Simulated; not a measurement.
# RbLuZn2, a composed functional: a self-consistent calculation at fixed positions

Program: an electronic-structure code (development build), plane waves with its own PAW datasets. The cell is a known structure type with other elements put in, at an estimated volume. It was generated, and needn't be a real material.

## Input

Lengths are in Å, energies in eV and positions fractional. Keys for the starting density, mixing and convergence are left out.

```yaml
crystal:
  lattice:
    - [3.602229, 0.0, 0.0]
    - [-1.801114, 3.119625, 0.0]
    - [0.0, -2.079747, 6.763004]
  atoms:
    - { symbol: Rb, position: [0.0, 0.0, 0.0] }
    - { symbol: Lu, position: [0.5, 0.0, 0.5] }
    - { symbol: Zn, position: [0.223, 0.446, 0.669] }
    - { symbol: Zn, position: [0.777, 0.554, 0.331] }
kpoints:
  mp_grid: { grid: [4, 4, 2], shift: [0, 0, 0] }
magnetization:
  spin_polarized: false
scf:
  occupations: { method: gaussian, width: 0.0355 }
hamiltonian:
  pseudopotentials: { kind: paw }
  xc:
    exchange: pbe
    correlation: pbe
    exx: [{ coeff: 0.214, omega: 0.691 }, { coeff: 0.089 }]
basis:
  ecutwfc: 420
```

## Result

The hybrid ran on the mesh above. Its free energy and density were then corrected to a 6×6×3 mesh, by adding the change that a PBE run showed between the two meshes.

- Free energy: -24632.3013 eV per cell, -6158.0753 eV per atom (its zero depends on the PAW datasets)
- Valence electrons: 58
- k-points at the start of the run: 14
- Spin: not polarised

Electrons near each atom are the smooth valence density's integral over a sphere (radii in Å: Rb 1.40, Lu 1.40, Zn 1.40). The spheres may overlap, only waves up to 11 Å⁻¹ are summed, and the values aren't ionic charges.

| Atom | Electrons |
|---|---|
| Rb 1 | 7.64 |
| Lu 2 | 23.67 |
| Zn 3 | 11.86 |
| Zn 4 | 11.86 |

Long-wave Fourier components of the smooth valence density, as its integral over the cell times exp(-iG·r), in electrons:

| h k l | d, Å | Re | Im |
|---|---|---|---|
| 0 0 1 | 6.763 | -26.3 | 0.00 |
| 0 0 2 | 3.381 | 13.7 | 0.00 |
| 0 1 -1 | 3.083 | -10.2 | 0.00 |
| 1 0 0 | 3.083 | -10.2 | 0.00 |
| 1 -1 0 | 3.083 | -10.2 | 0.00 |
| 0 1 0 | 2.982 | 5.40 | 0.00 |
| 1 0 -1 | 2.982 | 5.39 | 0.00 |
| 1 -1 1 | 2.982 | 5.39 | 0.00 |
| 0 1 -2 | 2.657 | 31.6 | 0.00 |
| 1 0 1 | 2.657 | 31.6 | 0.00 |
| 1 -1 -1 | 2.657 | 31.6 | 0.00 |
| 0 1 1 | 2.473 | -0.88 | 0.00 |
| 1 0 -2 | 2.473 | -0.87 | 0.00 |
| 1 -1 2 | 2.473 | -0.87 | 0.00 |

This state isn't known to be the ground state.
